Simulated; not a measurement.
# Ca2H2Cl2, a composed functional: a self-consistent calculation at fixed positions

Program: an electronic-structure code (development build), plane waves with its own PAW datasets. The cell is a known structure type with other elements put in, at an estimated volume. It was generated, and needn't be a real material.

## Input

Lengths are in Å, energies in eV and positions fractional. Keys for the starting density, mixing and convergence are left out.

```yaml
crystal:
  lattice:
    - [3.814922, 0.0, 0.0]
    - [0.0, 3.814922, 0.0]
    - [0.0, 0.0, 7.822667]
  atoms:
    - { symbol: Ca, position: [0.0, 0.5, 0.14] }
    - { symbol: Ca, position: [0.5, 0.0, 0.86] }
    - { symbol: H, position: [0.0, 0.0, 0.0] }
    - { symbol: H, position: [0.5, 0.5, 0.0] }
    - { symbol: Cl, position: [0.0, 0.5, 0.67] }
    - { symbol: Cl, position: [0.5, 0.0, 0.33] }
kpoints:
  mp_grid: { grid: [3, 3, 2], shift: [0, 0, 0] }
magnetization:
  spin_polarized: false
scf:
  occupations: { method: cold, width: 0.1874 }
hamiltonian:
  pseudopotentials: { kind: paw }
  xc: { preset: r2scan0, exx: 0.232 }
basis:
  ecutwfc: 500
```

## Result

The hybrid ran on the mesh above. Its free energy and density were then corrected to a 5×5×3 mesh, by adding the change that an r2SCAN run showed between the two meshes.

- Free energy: -5851.5141 eV per cell, -975.2523 eV per atom (its zero depends on the PAW datasets)
- Valence electrons: 36
- k-points at the start of the run: 6
- Spin: not polarised

Electrons near each atom are the smooth valence density's integral over a sphere (radii in Å: Ca 1.40, H 0.66, Cl 1.28). The spheres may overlap, only waves up to 11 Å⁻¹ are summed, and the values aren't ionic charges.

| Atom | Electrons |
|---|---|
| Ca 1 | 8.38 |
| Ca 2 | 8.38 |
| H 3 | 0.73 |
| H 4 | 0.73 |
| Cl 5 | 6.21 |
| Cl 6 | 6.21 |

Long-wave Fourier components of the smooth valence density, as its integral over the cell times exp(-iG·r), in electrons:

| h k l | d, Å | Re | Im |
|---|---|---|---|
| 0 0 1 | 7.823 | 7.04 | 0.00 |
| 0 0 2 | 3.911 | -5.66 | 0.00 |
| 0 1 1 | 3.429 | 0.00 | 2.06 |
| 0 1 -1 | 3.429 | 0.00 | -2.06 |
| 1 0 1 | 3.429 | 0.00 | -2.06 |
| 1 0 -1 | 3.429 | 0.00 | 2.06 |
| 0 1 2 | 2.731 | 0.00 | 15.3 |
| 0 1 -2 | 2.731 | 0.00 | -15.3 |
| 1 0 2 | 2.731 | 0.00 | -15.3 |
| 1 0 -2 | 2.731 | 0.00 | 15.3 |
| 1 1 0 | 2.698 | -14.5 | 0.00 |
| 1 -1 0 | 2.698 | -14.5 | 0.00 |
| 0 0 3 | 2.608 | -1.74 | 0.00 |
| 1 1 1 | 2.550 | -2.20 | 0.00 |

This state isn't known to be the ground state.
